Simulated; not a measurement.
# Bi4Pb2OS9, RPBE: a self-consistent calculation at fixed positions

Program: an electronic-structure code (development build), plane waves with its own PAW datasets. The cell is a known structure type with other elements put in, at an estimated volume. It was generated, and needn't be a real material.

## Input

Lengths are in Å, energies in eV and positions fractional. Keys for the starting density, mixing and convergence are left out.

```yaml
crystal:
  lattice:
    - [0.0, 3.928412, 0.0]
    - [6.442557, -1.964206, 0.0]
    - [2.543605, 0.0, -14.619404]
  atoms:
    - { symbol: Bi, position: [0.74841, 0.49682, 0.87418] }
    - { symbol: Bi, position: [0.25159, 0.50318, 0.12582] }
    - { symbol: Bi, position: [0.34673, 0.69346, 0.56472] }
    - { symbol: Bi, position: [0.65327, 0.30654, 0.43528] }
    - { symbol: Pb, position: [0.04613, 0.09226, 0.68288] }
    - { symbol: Pb, position: [0.95387, 0.90774, 0.31712] }
    - { symbol: O, position: [0.0, 0.0, 0.0] }
    - { symbol: S, position: [0.6358, 0.2716, 0.0361] }
    - { symbol: S, position: [0.3642, 0.7284, 0.9639] }
    - { symbol: S, position: [0.1138, 0.2276, 0.844] }
    - { symbol: S, position: [0.8862, 0.7724, 0.156] }
    - { symbol: S, position: [0.0, 0.0, 0.5] }
    - { symbol: S, position: [0.7064, 0.4128, 0.6146] }
    - { symbol: S, position: [0.2936, 0.5872, 0.3854] }
    - { symbol: S, position: [0.4085, 0.817, 0.7266] }
    - { symbol: S, position: [0.5915, 0.183, 0.2734] }
kpoints:
  mp_grid: { grid: [5, 3, 2], shift: [0.5, 0.5, 0.0] }
magnetization:
  spin_polarized: false
scf:
  occupations: { method: gaussian, width: 0.0173 }
  lower_state_search: "off"
hamiltonian:
  pseudopotentials: { kind: paw }
  xc: rpbe
basis:
  ecutwfc: 420
```

## Result

- Free energy: -82208.4021 eV per cell, -5138.0251 eV per atom (its zero depends on the PAW datasets)
- Energy extrapolated to zero smearing: -82208.4021 eV per cell
- Valence electrons: 148
- k-points at the start of the run: 16
- Spin: not polarised

Electrons near each atom are the smooth valence density's integral over a sphere (radii in Å: Bi 1.40, Pb 1.40, O 0.95, S 1.32). The spheres may overlap, only waves up to 11 Å⁻¹ are summed, and the values aren't ionic charges.

| Atom | Electrons |
|---|---|
| Bi 1 | 12.68 |
| Bi 2 | 12.68 |
| Bi 3 | 12.74 |
| Bi 4 | 12.74 |
| Pb 5 | 12.03 |
| Pb 6 | 12.03 |
| O 7 | 5.17 |
| S 8 | 5.12 |
| S 9 | 5.12 |
| S 10 | 5.21 |
| S 11 | 5.21 |
| S 12 | 5.38 |
| S 13 | 5.37 |
| S 14 | 5.37 |
| S 15 | 5.34 |
| S 16 | 5.34 |

Long-wave Fourier components of the smooth valence density, as its integral over the cell times exp(-iG·r), in electrons:

| h k l | d, Å | Re | Im |
|---|---|---|---|
| 0 0 1 | 14.619 | -9.76 | 0.00 |
| 0 0 2 | 7.310 | 9.17 | 0.00 |
| 0 1 0 | 6.347 | -7.86 | 0.00 |
| 0 1 1 | 6.225 | -8.51 | 0.00 |
| 0 1 -1 | 5.489 | -14.0 | 0.00 |
| 0 1 2 | 5.260 | -4.26 | 0.00 |
| 0 0 3 | 4.873 | 4.25 | 0.00 |
| 0 1 -2 | 4.431 | -20.9 | 0.00 |
| 0 1 3 | 4.231 | 15.4 | 0.00 |
| 1 0 0 | 3.753 | 7.43 | 0.00 |
| 1 -1 0 | 3.753 | 7.43 | 0.00 |
| 1 0 1 | 3.680 | 6.56 | 0.00 |
| 1 -1 -1 | 3.680 | 6.56 | 0.00 |
| 0 0 4 | 3.655 | -15.1 | 0.00 |

This state isn't known to be the ground state.
